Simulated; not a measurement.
# BrRb2Cl6, a composed functional: a self-consistent calculation at fixed positions

Program: an electronic-structure code (development build), plane waves with its own PAW datasets. The cell is a known structure type with other elements put in, then strained and with its atoms displaced. It was generated, and needn't be a real material.

## Input

Lengths are in Å, energies in eV and positions fractional. Keys for the starting density, mixing and convergence are left out.

```yaml
crystal:
  lattice:
    - [-0.001852, 5.174946, 5.130382]
    - [5.21442, 0.012242, 5.116288]
    - [5.201124, 5.147556, 0.025538]
  atoms:
    - { symbol: Br, position: [0.003303, 0.948047, 0.005811] }
    - { symbol: Rb, position: [0.266217, 0.23394, 0.247395] }
    - { symbol: Rb, position: [0.717539, 0.788525, 0.758737] }
    - { symbol: Cl, position: [0.738579, 0.236387, 0.212141] }
    - { symbol: Cl, position: [0.229527, 0.770433, 0.210656] }
    - { symbol: Cl, position: [0.180079, 0.799949, 0.762638] }
    - { symbol: Cl, position: [0.778938, 0.239156, 0.696815] }
    - { symbol: Cl, position: [0.27188, 0.212207, 0.753858] }
    - { symbol: Cl, position: [0.705012, 0.789474, 0.252099] }
kpoints:
  mp_grid: { grid: [3, 3, 3], shift: [0.0, 0.0, 0.5] }
magnetization:
  spin_polarized: false
scf:
  occupations: { method: fermi_dirac }
  lower_state_search: "off"
hamiltonian:
  pseudopotentials: { kind: paw }
  xc: { exchange: r2scan, correlation: pbesol }
basis:
  ecutwfc: 500
```

## Result

- Free energy: -15893.9096 eV per cell, -1765.9900 eV per atom (its zero depends on the PAW datasets)
- Energy extrapolated to zero smearing: -15893.8512 eV per cell
- Valence electrons: 67
- k-points at the start of the run: 14
- Spin: not polarised

Electrons near each atom are the smooth valence density's integral over a sphere (radii in Å: Br 1.40, Rb 1.40, Cl 1.28). The spheres may overlap, only waves up to 11 Å⁻¹ are summed, and the values aren't ionic charges.

| Atom | Electrons |
|---|---|
| Br 1 | 6.24 |
| Rb 2 | 7.45 |
| Rb 3 | 7.46 |
| Cl 4 | 6.18 |
| Cl 5 | 6.21 |
| Cl 6 | 6.33 |
| Cl 7 | 6.15 |
| Cl 8 | 6.16 |
| Cl 9 | 6.19 |

Long-wave Fourier components of the smooth valence density, as its integral over the cell times exp(-iG·r), in electrons:

| h k l | d, Å | Re | Im |
|---|---|---|---|
| 1 0 0 | 5.972 | 4.50 | 0.41 |
| 1 1 1 | 5.970 | 6.81 | 1.79 |
| 0 1 0 | 5.950 | 13.7 | 0.66 |
| 0 0 1 | 5.930 | 7.14 | -0.13 |
| 0 1 1 | 5.209 | 3.07 | 5.53 |
| 1 0 1 | 5.155 | 2.53 | 0.64 |
| 1 1 0 | 5.110 | 2.29 | 1.85 |
| 1 -1 0 | 3.669 | 4.76 | -2.34 |
| 1 1 2 | 3.659 | 6.89 | -6.47 |
| 1 2 1 | 3.652 | 4.71 | 1.34 |
| 1 0 -1 | 3.644 | 4.85 | -4.17 |
| 2 1 1 | 3.643 | 4.18 | 2.12 |
| 0 1 -1 | 3.615 | 4.96 | 1.70 |
| 1 -1 -1 | 3.135 | 0.94 | -2.54 |

This state isn't known to be the ground state.
